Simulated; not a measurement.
# Ni2P2, PBE: a self-consistent calculation at fixed positions

Program: an electronic-structure code (development build), plane waves with its own PAW datasets. The cell is a crystal's, with a point defect. It was generated, and needn't be a real material.

## Input

Lengths are in Å, energies in eV and positions fractional. Keys for the starting density, mixing and convergence are left out.

```yaml
crystal:
  lattice:
    - [0.013245, 3.850651, -0.016562]
    - [3.846265, 0.013245, -0.008281]
    - [1.939701, 1.95184, -4.665233]
  atoms:
    - { symbol: Ni, position: [0.770943, 0.247625, 0.506435] }
    - { symbol: Ni, position: [0.277216, 0.777758, 0.477947] }
    - { symbol: P, position: [0.378478, 0.370952, 0.251733] }
    - { symbol: P, position: [0.614694, 0.631101, 0.755547] }
kpoints:
  mp_grid: { grid: [5, 5, 4], shift: [0.0, 0.0, 0.0] }
magnetization:
  spin_polarized: false
scf:
  occupations: { method: fermi_dirac }
  lower_state_search: "off"
hamiltonian:
  pseudopotentials: { kind: paw }
  xc: pbe
basis:
  ecutwfc: 420
```

## Result

- Free energy: -13192.0701 eV per cell, -3298.0175 eV per atom (its zero depends on the PAW datasets)
- Energy extrapolated to zero smearing: -13192.0249 eV per cell
- Valence electrons: 46
- k-points at the start of the run: 51
- Spin: not polarised

Electrons near each atom are the smooth valence density's integral over a sphere (radii in Å: Ni 1.38, P 1.39). The spheres may overlap, only waves up to 11 Å⁻¹ are summed, and the values aren't ionic charges.

| Atom | Electrons |
|---|---|
| Ni 1 | 18.03 |
| Ni 2 | 18.05 |
| P 3 | 4.95 |
| P 4 | 4.76 |

Long-wave Fourier components of the smooth valence density, as its integral over the cell times exp(-iG·r), in electrons:

| h k l | d, Å | Re | Im |
|---|---|---|---|
| 0 0 1 | 4.653 | -31.4 | -1.55 |
| 1 0 1 | 3.569 | -5.24 | 0.22 |
| 0 1 1 | 3.560 | -3.59 | 0.11 |
| 0 1 0 | 3.549 | -0.39 | -0.21 |
| 1 0 0 | 3.547 | -3.99 | 0.01 |
| 1 1 1 | 2.731 | -22.7 | 4.70 |
| 1 -1 0 | 2.712 | -23.0 | 1.93 |
| 1 0 2 | 2.426 | 5.26 | -0.22 |
| 0 1 2 | 2.420 | -0.70 | -0.09 |
| 0 1 -1 | 2.409 | -2.99 | 0.59 |
| 1 0 -1 | 2.405 | 3.86 | -0.46 |
| 1 1 2 | 2.364 | 23.5 | -3.17 |
| 1 -1 1 | 2.346 | 23.1 | -0.54 |
| 1 1 0 | 2.346 | 22.8 | -5.39 |

This state isn't known to be the ground state.
